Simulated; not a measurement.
# Pb4O2F2Cl2, a composed functional: a self-consistent calculation at fixed positions

Program: an electronic-structure code (development build), plane waves with its own PAW datasets. The cell is a slab in vacuum. It was generated, and needn't be a real material.

## Input

Lengths are in Å, energies in eV and positions fractional. Keys for the starting density, mixing and convergence are left out.

```yaml
crystal:
  lattice:
    - [6.693229, 0.0, 0.0]
    - [-2.421605, -5.502149, 0.0]
    - [0.0, 0.0, 21.14823589]
  atoms:
    - { symbol: Pb, position: [0.286241, 0.899468, 0.40574394] }
    - { symbol: Pb, position: [0.322472, 0.509974, 0.52544869] }
    - { symbol: Pb, position: [0.704988, 0.632108, 0.40738616] }
    - { symbol: Pb, position: [0.713769, 0.1584, 0.5254852] }
    - { symbol: O, position: [0.503545, 0.311056, 0.46082179] }
    - { symbol: O, position: [0.490087, 0.781953, 0.45775261] }
    - { symbol: F, position: [0.481252, 0.330632, 0.5906339] }
    - { symbol: F, position: [0.463111, 0.810247, 0.59807522] }
    - { symbol: Cl, position: [0.996121, 0.262058, 0.40192478] }
    - { symbol: Cl, position: [0.999704, 0.808685, 0.53553019] }
kpoints:
  mp_grid: { grid: [3, 3, 1], shift: [0.5, 0.0, 0.0] }
magnetization:
  spin_polarized: false
scf:
  occupations: { method: fermi_dirac, width: 0.0355 }
  lower_state_search: "off"
hamiltonian:
  pseudopotentials: { kind: paw }
  xc:
    exchange: { pbe: { weight: 1.0, kappa: 0.855, mu: 0.2216 } }
    correlation: pbe
efield:
  axis: 3
  dipole_correction: true
  amplitude: -0.069
basis:
  ecutwfc: 420
```

## Result

- Free energy: -52562.6136 eV per cell, -5256.2614 eV per atom (its zero depends on the PAW datasets)
- Energy extrapolated to zero smearing: -52562.6136 eV per cell
- Valence electrons: 96
- k-points at the start of the run: 5
- Spin: not polarised

Electrons near each atom are the smooth valence density's integral over a sphere (radii in Å: Pb 1.40, O 0.95, F 0.96, Cl 1.28). The spheres may overlap, only waves up to 11 Å⁻¹ are summed, and the values aren't ionic charges.

| Atom | Electrons |
|---|---|
| Pb 1 | 11.90 |
| Pb 2 | 12.02 |
| Pb 3 | 11.93 |
| Pb 4 | 11.74 |
| O 5 | 5.59 |
| O 6 | 5.73 |
| F 7 | 6.63 |
| F 8 | 6.63 |
| Cl 9 | 6.16 |
| Cl 10 | 6.08 |

Long-wave Fourier components of the smooth valence density, as its integral over the cell times exp(-iG·r), in electrons:

| h k l | d, Å | Re | Im |
|---|---|---|---|
| 0 0 1 | 21.148 | -85.5 | -8.33 |
| 0 0 2 | 10.574 | 58.5 | 12.1 |
| 0 0 3 | 7.049 | -25.4 | -9.59 |
| 1 0 0 | 6.126 | -25.9 | -1.78 |
| 1 0 1 | 5.884 | 24.5 | -3.60 |
| 1 0 -1 | 5.884 | 22.3 | 6.23 |
| 0 1 0 | 5.502 | -3.73 | 6.24 |
| 0 1 1 | 5.325 | 8.37 | -5.59 |
| 0 1 -1 | 5.325 | -0.72 | -3.47 |
| 1 0 2 | 5.301 | -18.3 | 6.85 |
| 1 0 -2 | 5.301 | -14.8 | -7.12 |
| 0 0 4 | 5.287 | -2.43 | 2.24 |
| 1 -1 0 | 5.287 | -2.35 | 2.48 |
| 1 -1 1 | 5.129 | -2.01 | -4.31 |

This state isn't known to be the ground state.
